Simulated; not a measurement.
# Cs2Au2Br6, a composed functional: a self-consistent calculation at fixed positions

Program: an electronic-structure code (development build), plane waves with its own PAW datasets. The cell is a known structure type with other elements put in, at an estimated volume. It was generated, and needn't be a real material.

## Input

Lengths are in Å, energies in eV and positions fractional. Keys for the starting density, mixing and convergence are left out.

```yaml
crystal:
  lattice:
    - [3.766975, 6.524591, 0.0]
    - [-3.766975, 6.524591, 0.0]
    - [0.0, 0.0, 6.253333]
  atoms:
    - { symbol: Cs, position: [0.3333, 0.3334, 0.75] }
    - { symbol: Cs, position: [0.6666, 0.6667, 0.25] }
    - { symbol: Au, position: [0.0, 0.0, 0.0] }
    - { symbol: Au, position: [0.0, 0.0, 0.5] }
    - { symbol: Br, position: [0.15432, 0.15432, 0.25] }
    - { symbol: Br, position: [0.84568, 0.30864, 0.75] }
    - { symbol: Br, position: [0.69136, 0.15432, 0.25] }
    - { symbol: Br, position: [0.84568, 0.84568, 0.75] }
    - { symbol: Br, position: [0.15432, 0.69136, 0.25] }
    - { symbol: Br, position: [0.30864, 0.84568, 0.75] }
kpoints:
  mp_grid: { grid: [2, 2, 2], shift: [0, 0, 0] }
magnetization:
  spin_polarized: false
scf:
  occupations: { method: fermi_dirac, width: 0.0242 }
hamiltonian:
  pseudopotentials: { kind: paw }
  xc:
    exchange: pbe
    correlation: pbe
    exx: [{ coeff: 0.183, omega: 0.516 }, { coeff: 0.124 }]
basis:
  ecutwfc: 420
```

## Result

The hybrid ran on the mesh above. Its free energy and density were then corrected to a 3×3×3 mesh, by adding the change that a PBE run showed between the two meshes.

- Free energy: -54359.8440 eV per cell, -5435.9844 eV per atom (its zero depends on the PAW datasets)
- Valence electrons: 98
- k-points at the start of the run: 6
- Spin: not polarised

Electrons near each atom are the smooth valence density's integral over a sphere (radii in Å: Cs 1.40, Au 1.40, Br 1.40). The spheres may overlap, only waves up to 11 Å⁻¹ are summed, and the values aren't ionic charges.

| Atom | Electrons |
|---|---|
| Cs 1 | 6.68 |
| Cs 2 | 6.68 |
| Au 3 | 18.02 |
| Au 4 | 18.02 |
| Br 5 | 6.20 |
| Br 6 | 6.19 |
| Br 7 | 6.19 |
| Br 8 | 6.20 |
| Br 9 | 6.20 |
| Br 10 | 6.20 |

Long-wave Fourier components of the smooth valence density, as its integral over the cell times exp(-iG·r), in electrons:

| h k l | d, Å | Re | Im |
|---|---|---|---|
| 0 1 0 | 6.525 | 36.0 | 0.01 |
| 1 0 0 | 6.525 | 36.0 | -0.01 |
| 1 1 0 | 6.525 | 36.0 | 0.00 |
| 0 1 1 | 4.515 | 2.32 | 0.00 |
| 0 1 -1 | 4.515 | -2.32 | 0.00 |
| 1 0 1 | 4.515 | 2.32 | 0.00 |
| 1 0 -1 | 4.515 | -2.32 | 0.00 |
| 1 1 1 | 4.515 | -2.32 | 0.00 |
| 1 1 -1 | 4.515 | 2.32 | 0.00 |
| 1 -1 0 | 3.767 | 28.4 | 0.00 |
| 1 2 0 | 3.767 | 28.4 | 0.00 |
| 2 1 0 | 3.767 | 28.4 | 0.00 |
| 0 2 0 | 3.262 | 11.8 | 0.01 |
| 2 0 0 | 3.262 | 11.8 | -0.01 |

This state isn't known to be the ground state.
